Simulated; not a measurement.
# ScAs, PBE: a self-consistent calculation at fixed positions

Program: an electronic-structure code (development build), plane waves with its own PAW datasets. The cell is a known structure type with other elements put in, then strained and with its atoms displaced. It was generated, and needn't be a real material.

## Input

Lengths are in Å, energies in eV and positions fractional. Keys for the starting density, mixing and convergence are left out.

```yaml
crystal:
  lattice:
    - [0.005545, 2.83091, 2.794886]
    - [2.805678, 0.013082, 2.787349]
    - [2.826352, 2.844046, -0.007592]
  atoms:
    - { symbol: Sc, position: [0.479475, 0.502632, 0.48864] }
    - { symbol: As, position: [0.996394, 0.041044, 0.962868] }
kpoints:
  mp_grid: { grid: [6, 6, 6], shift: [0.0, 0.0, 0.5] }
magnetization:
  spin_polarized: false
scf:
  occupations: { method: fermi_dirac }
  lower_state_search: "off"
hamiltonian:
  pseudopotentials: { kind: paw }
  xc: pbe
basis:
  ecutwfc: 420
```

## Result

- Free energy: -6994.5916 eV per cell, -3497.2958 eV per atom (its zero depends on the PAW datasets)
- Energy extrapolated to zero smearing: -6994.5866 eV per cell
- Valence electrons: 26
- k-points at the start of the run: 108
- Spin: not polarised

Electrons near each atom are the smooth valence density's integral over a sphere (radii in Å: Sc 1.40, As 1.40). The spheres may overlap, only waves up to 11 Å⁻¹ are summed, and the values aren't ionic charges.

| Atom | Electrons |
|---|---|
| Sc 1 | 9.45 |
| As 2 | 14.18 |

Long-wave Fourier components of the smooth valence density, as its integral over the cell times exp(-iG·r), in electrons:

| h k l | d, Å | Re | Im |
|---|---|---|---|
| 0 0 1 | 3.264 | 3.69 | 2.00 |
| 1 1 1 | 3.252 | 4.08 | -1.26 |
| 1 0 0 | 3.244 | 4.01 | -0.63 |
| 0 1 0 | 3.232 | 3.60 | -2.62 |
| 1 0 1 | 2.831 | 15.2 | 3.64 |
| 0 1 1 | 2.813 | 15.6 | 0.09 |
| 1 1 0 | 2.795 | 15.2 | -1.58 |
| 1 1 2 | 2.005 | 10.9 | 2.67 |
| 2 1 1 | 1.989 | 10.9 | 1.39 |
| 0 1 -1 | 1.989 | 10.3 | -3.69 |
| 1 0 -1 | 1.988 | 10.9 | -1.25 |
| 1 -1 0 | 1.986 | 10.8 | 2.54 |
| 1 2 1 | 1.977 | 10.7 | -1.14 |
| 1 0 2 | 1.709 | 2.16 | 1.95 |

This state isn't known to be the ground state.
